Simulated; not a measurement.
# LuAl4Si2, r2SCAN: a self-consistent calculation at fixed positions

Program: an electronic-structure code (development build), plane waves with its own PAW datasets. The cell is a crystal's, with a point defect. It was generated, and needn't be a real material.

## Input

Lengths are in Å, energies in eV and positions fractional. Keys for the starting density, mixing and convergence are left out.

```yaml
crystal:
  lattice:
    - [4.083595, 0.001679, -0.002395]
    - [0.001679, 4.083888, 0.001959]
    - [-0.004753, 0.003889, 8.107732]
  atoms:
    - { symbol: Lu, position: [0.019118, 0.99654, 0.503165] }
    - { symbol: Al, position: [0.052731, 0.511492, 0.165914] }
    - { symbol: Al, position: [0.513741, 0.963927, 0.185155] }
    - { symbol: Al, position: [0.970146, 0.515445, 0.852946] }
    - { symbol: Al, position: [0.466266, 0.984068, 0.828164] }
    - { symbol: Si, position: [0.513514, 0.498673, 0.374755] }
    - { symbol: Si, position: [0.51556, 0.47329, 0.642941] }
kpoints:
  mp_grid: { grid: [5, 5, 3], shift: [0.0, 0.0, 0.5] }
magnetization:
  spin_polarized: false
scf:
  occupations: { method: methfessel_paxton, width: 0.088 }
  lower_state_search: "off"
hamiltonian:
  pseudopotentials: { kind: paw }
  xc: r2scan
basis:
  ecutwfc: 500
```

## Result

- Free energy: -18183.4269 eV per cell, -2597.6324 eV per atom (its zero depends on the PAW datasets)
- Energy extrapolated to zero smearing: -18183.4267 eV per cell
- Valence electrons: 45
- k-points at the start of the run: 38
- Spin: not polarised

Electrons near each atom are the smooth valence density's integral over a sphere (radii in Å: Lu 1.40, Al 1.40, Si 1.40). The spheres may overlap, only waves up to 11 Å⁻¹ are summed, and the values aren't ionic charges.

| Atom | Electrons |
|---|---|
| Lu 1 | 22.80 |
| Al 2 | 2.07 |
| Al 3 | 2.08 |
| Al 4 | 2.04 |
| Al 5 | 2.06 |
| Si 6 | 3.69 |
| Si 7 | 3.67 |

Long-wave Fourier components of the smooth valence density, as its integral over the cell times exp(-iG·r), in electrons:

| h k l | d, Å | Re | Im |
|---|---|---|---|
| 0 0 1 | 8.108 | -23.1 | 0.46 |
| 0 1 0 | 4.084 | 15.8 | 0.71 |
| 1 0 0 | 4.084 | 15.6 | -2.36 |
| 0 0 2 | 4.054 | 17.0 | -0.51 |
| 1 0 -1 | 3.649 | -16.2 | 1.69 |
| 0 1 1 | 3.649 | -16.6 | 0.34 |
| 0 1 -1 | 3.646 | -17.2 | -0.30 |
| 1 0 1 | 3.645 | -16.5 | 2.22 |
| 1 1 0 | 2.889 | 17.1 | -1.73 |
| 1 -1 0 | 2.886 | 17.0 | -2.64 |
| 1 0 -2 | 2.879 | 17.2 | -1.28 |
| 0 1 2 | 2.878 | 16.5 | -0.42 |
| 0 1 -2 | 2.876 | 16.8 | 0.92 |
| 1 0 2 | 2.875 | 16.8 | -2.60 |

This state isn't known to be the ground state.
